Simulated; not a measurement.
# Be2Rh2, PBE with spin-orbit coupling: a self-consistent calculation at fixed positions

Program: an electronic-structure code (development build), plane waves with its own PAW datasets. The cell is a known structure type with other elements put in, at an estimated volume. It was generated, and needn't be a real material.

## Input

Lengths are in Å, energies in eV and positions fractional. Keys for the starting density, mixing and convergence are left out.

```yaml
crystal:
  lattice:
    - [2.714198, 2.714198, 0.0]
    - [2.714198, -2.714198, 0.0]
    - [0.0, 0.0, 2.714198]
  atoms:
    - { symbol: Be, position: [0.0, 0.0, 0.0] }
    - { symbol: Be, position: [0.5, 0.5, 0.0] }
    - { symbol: Rh, position: [0.0, 0.5, 0.5], spin: 1, spin_axis: [0.0, 0.0, 1.0] }
    - { symbol: Rh, position: [0.5, 0.0, 0.5], spin: -1, spin_axis: [0.0, 0.0, 1.0] }
kpoints:
  mp_grid: { grid: [5, 5, 7], shift: [0.0, 0.0, 0.5] }
magnetization:
  noncollinear: true
  spin_orbit: true
scf:
  occupations: { method: fermi_dirac, width: 0.0123 }
hamiltonian:
  pseudopotentials: { kind: paw_fr }
  xc: pbe
basis:
  ecutwfc: 420
```

## Result

- Free energy: -12997.1453 eV per cell, -3249.2863 eV per atom (its zero depends on the PAW datasets)
- Energy extrapolated to zero smearing: -12997.1448 eV per cell
- Valence electrons: 38
- k-points at the start of the run: 24
- Spin: spinor wavefunctions, with every site's spin moment under 0.01 μB

Electrons near each atom are the smooth valence density's integral over a sphere (radii in Å: Be 1.31, Rh 1.40). The spheres may overlap, only waves up to 11 Å⁻¹ are summed, and the values aren't ionic charges.

| Atom | Electrons |
|---|---|
| Be 1 | 2.69 |
| Be 2 | 2.69 |
| Rh 3 | 16.72 |
| Rh 4 | 16.72 |

Long-wave Fourier components of the smooth valence density, as its integral over the cell times exp(-iG·r), in electrons:

| h k l | d, Å | Re | Im |
|---|---|---|---|
| 0 0 1 | 2.714 | -18.6 | 0.00 |
| 1 1 0 | 2.714 | -18.6 | 0.00 |
| 1 -1 0 | 2.714 | -18.6 | 0.00 |
| 0 2 0 | 1.919 | 12.5 | 0.00 |
| 1 1 1 | 1.919 | 12.5 | 0.00 |
| 1 1 -1 | 1.919 | 12.5 | 0.00 |
| 1 -1 1 | 1.919 | 12.5 | 0.00 |
| 1 -1 -1 | 1.919 | 12.5 | 0.00 |
| 2 0 0 | 1.919 | 12.5 | 0.00 |
| 0 2 1 | 1.567 | -8.57 | 0.00 |
| 0 2 -1 | 1.567 | -8.57 | 0.00 |
| 2 0 1 | 1.567 | -8.57 | 0.00 |
| 2 0 -1 | 1.567 | -8.57 | 0.00 |
| 0 0 2 | 1.357 | 5.51 | 0.00 |

This state isn't known to be the ground state.
